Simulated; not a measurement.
# Si2TmKNO2, a composed functional: a self-consistent calculation at fixed positions

Program: an electronic-structure code (development build), plane waves with its own PAW datasets. The cell is a stack of two films. It was generated, and needn't be a real material.

## Input

Lengths are in Å, energies in eV and positions fractional. Keys for the starting density, mixing and convergence are left out.

```yaml
crystal:
  lattice:
    - [3.618725, -0.000292, -2.0e-05]
    - [-1.151738, -3.351689, 0.00012]
    - [-6.4e-05, -0.00038, 11.264323]
  atoms:
    - { symbol: Si, position: [0.206094, 0.37724, 0.092302] }
    - { symbol: Si, position: [0.528814, 0.025598, 0.101238] }
    - { symbol: Tm, position: [0.859442, 0.676532, 0.292589] }
    - { symbol: K, position: [0.908296, 0.919007, 0.842801] }
    - { symbol: "N", position: [0.079972, 0.092466, 0.576858] }
    - { symbol: O, position: [0.901424, 0.311911, 0.607035] }
    - { symbol: O, position: [0.271184, 0.952021, 0.612162] }
kpoints:
  mp_grid: { grid: [5, 5, 2], shift: [0.5, 0.0, 0.5] }
magnetization:
  spin_polarized: false
scf:
  occupations: { method: fermi_dirac, width: 0.0922 }
  lower_state_search: standard
hamiltonian:
  pseudopotentials: { kind: paw }
  xc: { exchange: r2scan, correlation: pbe }
basis:
  ecutwfc: 500
```

## Result

- Free energy: -17255.3633 eV per cell, -2465.0519 eV per atom (its zero depends on the PAW datasets)
- Energy extrapolated to zero smearing: -17255.2195 eV per cell
- Valence electrons: 57
- k-points at the start of the run: 25
- Spin: not polarised

Electrons near each atom are the smooth valence density's integral over a sphere (radii in Å: Si 1.40, Tm 1.40, K 1.40, N 1.02, O 0.95). The spheres may overlap, only waves up to 11 Å⁻¹ are summed, and the values aren't ionic charges.

| Atom | Electrons |
|---|---|
| Si 1 | 3.98 |
| Si 2 | 4.00 |
| Tm 3 | 20.85 |
| K 4 | 7.85 |
| N 5 | 7.09 |
| O 6 | 6.09 |
| O 7 | 6.49 |

Long-wave Fourier components of the smooth valence density, as its integral over the cell times exp(-iG·r), in electrons:

| h k l | d, Å | Re | Im |
|---|---|---|---|
| 0 0 1 | 11.264 | -8.51 | -8.85 |
| 0 0 2 | 5.632 | -13.5 | -2.88 |
| 0 0 3 | 3.755 | 10.1 | 22.3 |
| 1 0 0 | 3.422 | 20.6 | 11.3 |
| 0 1 0 | 3.352 | 3.38 | 11.5 |
| 1 0 1 | 3.275 | 5.06 | -2.31 |
| 1 0 -1 | 3.275 | -17.5 | 2.46 |
| 0 1 1 | 3.213 | 14.2 | 14.1 |
| 0 1 -1 | 3.212 | -13.6 | -13.1 |
| 1 0 2 | 2.925 | -20.3 | -8.15 |
| 1 0 -2 | 2.925 | 4.22 | -17.3 |
| 1 -1 0 | 2.914 | 8.15 | -14.2 |
| 0 1 2 | 2.880 | -7.88 | -19.0 |
| 0 1 -2 | 2.880 | 19.9 | -10.5 |

This state isn't known to be the ground state.
